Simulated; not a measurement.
# SbCuMg, r2SCAN: a self-consistent calculation at fixed positions

Program: an electronic-structure code (development build), plane waves with its own PAW datasets. The cell is a crystal's, with a point defect. It was generated, and needn't be a real material.

## Input

Lengths are in Å, energies in eV and positions fractional. Keys for the starting density, mixing and convergence are left out.

```yaml
crystal:
  lattice:
    - [0.007399, 3.160216, 3.160665]
    - [3.16053, 0.001836, 3.166229]
    - [3.156334, 3.161584, 0.006031]
  atoms:
    - { symbol: Sb, position: [0.996968, 0.007583, 0.989825] }
    - { symbol: Cu, position: [0.481485, 0.487989, 0.550125] }
    - { symbol: Mg, position: [0.243817, 0.268497, 0.218761] }
kpoints:
  mp_grid: { grid: [5, 5, 5], shift: [0.5, 0.0, 0.0] }
magnetization:
  spin_polarized: false
scf:
  occupations: { method: gaussian, width: 0.0799 }
  lower_state_search: "off"
hamiltonian:
  pseudopotentials: { kind: paw }
  xc: r2scan
basis:
  ecutwfc: 500
```

## Result

- Free energy: -15056.3225 eV per cell, -5018.7742 eV per atom (its zero depends on the PAW datasets)
- Energy extrapolated to zero smearing: -15056.3207 eV per cell
- Valence electrons: 44
- k-points at the start of the run: 63
- Spin: not polarised

Electrons near each atom are the smooth valence density's integral over a sphere (radii in Å: Sb 1.40, Cu 1.40, Mg 1.40). The spheres may overlap, only waves up to 11 Å⁻¹ are summed, and the values aren't ionic charges.

| Atom | Electrons |
|---|---|
| Sb 1 | 13.24 |
| Cu 2 | 18.27 |
| Mg 3 | 9.18 |

Long-wave Fourier components of the smooth valence density, as the integral over the cell of the density times exp(-iG·r), in electrons:

| h k l | d, Å | Re | Im |
|---|---|---|---|
| 1 1 1 | 3.653 | -6.24 | 9.92 |
| 0 1 0 | 3.650 | -6.30 | -9.30 |
| 0 0 1 | 3.644 | -3.16 | -1.94 |
| 1 0 0 | 3.642 | -5.06 | -9.28 |
| 1 1 0 | 3.160 | 16.7 | 3.18 |
| 1 0 1 | 3.160 | 16.8 | -3.91 |
| 0 1 1 | 3.155 | 16.5 | -4.00 |
| 1 2 1 | 2.237 | 25.1 | -0.66 |
| 2 1 1 | 2.235 | 25.0 | 1.24 |
| 0 1 -1 | 2.234 | 23.8 | 2.11 |
| 1 1 2 | 2.234 | 23.6 | -2.72 |
| 1 -1 0 | 2.231 | 25.0 | 1.89 |
| 1 0 -1 | 2.229 | 23.8 | 3.93 |
| 2 2 1 | 1.908 | -5.32 | -6.24 |

This state isn't known to be the ground state.
